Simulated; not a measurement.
# Br2Mn, PBEsol: a self-consistent calculation at fixed positions

Program: an electronic-structure code (development build), plane waves with its own PAW datasets. The cell is a crystal's, with a point defect. It was generated, and needn't be a real material.

## Input

Lengths are in Å, energies in eV and positions fractional. Keys for the starting density, mixing and convergence are left out.

```yaml
crystal:
  lattice:
    - [3.944401, 0.033898, 0.009061]
    - [-1.942844, 3.420989, -0.001351]
    - [0.014682, 0.005948, 6.420403]
  atoms:
    - { symbol: Br, position: [0.975716, 0.980679, 0.968498] }
    - { symbol: Br, position: [0.309252, 0.647103, 0.285715] }
    - { symbol: Mn, position: [0.673913, 0.326068, 0.725995] }
kpoints:
  mp_grid: { grid: [5, 5, 3], shift: [0.0, 0.5, 0.5] }
magnetization:
  spin_polarized: false
scf:
  occupations: { method: gaussian, width: 0.0746 }
  lower_state_search: "off"
hamiltonian:
  pseudopotentials: { kind: paw }
  xc: pbesol
basis:
  ecutwfc: 420
```

## Result

- Free energy: -9338.0047 eV per cell, -3112.6682 eV per atom (its zero depends on the PAW datasets)
- Energy extrapolated to zero smearing: -9337.9890 eV per cell
- Valence electrons: 29
- k-points at the start of the run: 38
- Spin: not polarised

Electrons near each atom are the smooth valence density's integral over a sphere (radii in Å: Br 1.40, Mn 1.40). The spheres may overlap, only waves up to 11 Å⁻¹ are summed, and the values aren't ionic charges.

| Atom | Electrons |
|---|---|
| Br 1 | 5.91 |
| Br 2 | 5.92 |
| Mn 3 | 13.71 |

Long-wave Fourier components of the smooth valence density, as its integral over the cell times exp(-iG·r), in electrons:

| h k l | d, Å | Re | Im |
|---|---|---|---|
| 0 0 1 | 6.420 | 2.28 | 8.78 |
| 1 0 0 | 3.447 | -2.95 | 7.09 |
| 0 1 0 | 3.438 | -3.79 | -6.61 |
| 1 -1 0 | 3.396 | -4.78 | -5.94 |
| 0 0 2 | 3.210 | -10.4 | -0.28 |
| 1 0 1 | 3.043 | -8.21 | -3.40 |
| 0 1 1 | 3.033 | 15.1 | -1.31 |
| 1 0 -1 | 3.030 | 15.4 | 2.80 |
| 0 1 -1 | 3.028 | -7.47 | 3.59 |
| 1 -1 1 | 3.006 | 14.6 | -3.11 |
| 1 -1 -1 | 2.998 | -6.77 | 4.63 |
| 1 0 2 | 2.355 | 8.51 | -4.46 |
| 0 1 2 | 2.348 | 3.19 | 7.90 |
| 0 1 -2 | 2.344 | 8.87 | 5.16 |

This state isn't known to be the ground state.
